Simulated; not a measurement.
# Mo2Se4, r2SCANh: a self-consistent calculation at fixed positions

Program: an electronic-structure code (development build), plane waves with its own PAW datasets. The cell is a known structure type with other elements put in, then strained and with its atoms displaced. It was generated, and needn't be a real material.

## Input

Lengths are in Å, energies in eV and positions fractional. Keys for the starting density, mixing and convergence are left out.

```yaml
crystal:
  lattice:
    - [1.68076, 2.837579, 0.013327]
    - [-1.586647, 2.783243, -0.049531]
    - [0.245652, -0.081689, 13.028541]
  atoms:
    - { symbol: Mo, position: [0.3132, 0.367861, 0.255639], spin: 2.0 }
    - { symbol: Mo, position: [0.608976, 0.561492, 0.748843], spin: 2.0 }
    - { symbol: Se, position: [0.316904, 0.241635, 0.633415] }
    - { symbol: Se, position: [0.680526, 0.632801, 0.097534] }
    - { symbol: Se, position: [0.344718, 0.31133, 0.875427] }
    - { symbol: Se, position: [0.596274, 0.660124, 0.356903] }
kpoints:
  mp_grid: { grid: [4, 4, 1], shift: [0, 0, 0] }
magnetization:
  spin_polarized: true
scf:
  occupations: { method: fermi_dirac, width: 0.0636 }
hamiltonian:
  pseudopotentials: { kind: paw }
  xc: r2scanh
basis:
  ecutwfc: 500
```

## Result

The hybrid ran on the mesh above. Its free energy and density were then corrected to a 6×6×2 mesh, by adding the change that an r2SCAN run showed between the two meshes.

- Free energy: -31845.7718 eV per cell, -5307.6286 eV per atom (its zero depends on the PAW datasets)
- Valence electrons: 92
- k-points at the start of the run: 10
- Spin: collinear
- Total spin moment of the cell: about 0.1 μB

Electrons near each atom are the smooth valence density's integral over a sphere (radii in Å: Mo 1.40, Se 1.40). The spheres may overlap, only waves up to 11 Å⁻¹ are summed, and the values aren't ionic charges. The spin moments are the program's own, from other spheres that don't overlap.

| Atom | Electrons | Spin moment, μB |
|---|---|---|
| Mo 1 | 13.14 | 0.05 |
| Mo 2 | 13.17 | 0.01 |
| Se 3 | 15.47 | 0.00 |
| Se 4 | 14.89 | 0.01 |
| Se 5 | 15.37 | 0.00 |
| Se 6 | 15.86 | 0.00 |

Long-wave Fourier components of the smooth valence density, as the integral over the cell of the density times exp(-iG·r), in electrons:

| h k l | d, Å | Re | Im |
|---|---|---|---|
| 0 0 1 | 13.021 | 3.10 | 1.42 |
| 0 0 2 | 6.510 | -24.0 | 1.23 |
| 0 0 3 | 4.340 | 11.0 | -1.33 |
| 0 0 4 | 3.255 | -25.0 | -10.7 |
| 1 0 0 | 2.865 | -32.0 | -4.99 |
| 1 0 1 | 2.814 | 12.7 | 3.63 |
| 1 1 0 | 2.809 | -19.6 | -7.36 |
| 1 0 -1 | 2.782 | -11.4 | 5.24 |
| 0 1 0 | 2.782 | -27.2 | -6.11 |
| 1 1 -1 | 2.754 | 9.24 | 4.35 |
| 0 1 -1 | 2.743 | -22.7 | -3.08 |
| 1 1 1 | 2.738 | -10.3 | -0.21 |
| 0 1 1 | 2.699 | 12.6 | 5.20 |
| 1 0 2 | 2.648 | 11.3 | -1.14 |

This state isn't known to be the ground state. The atoms' spin moments are those before the correction to the finer mesh.
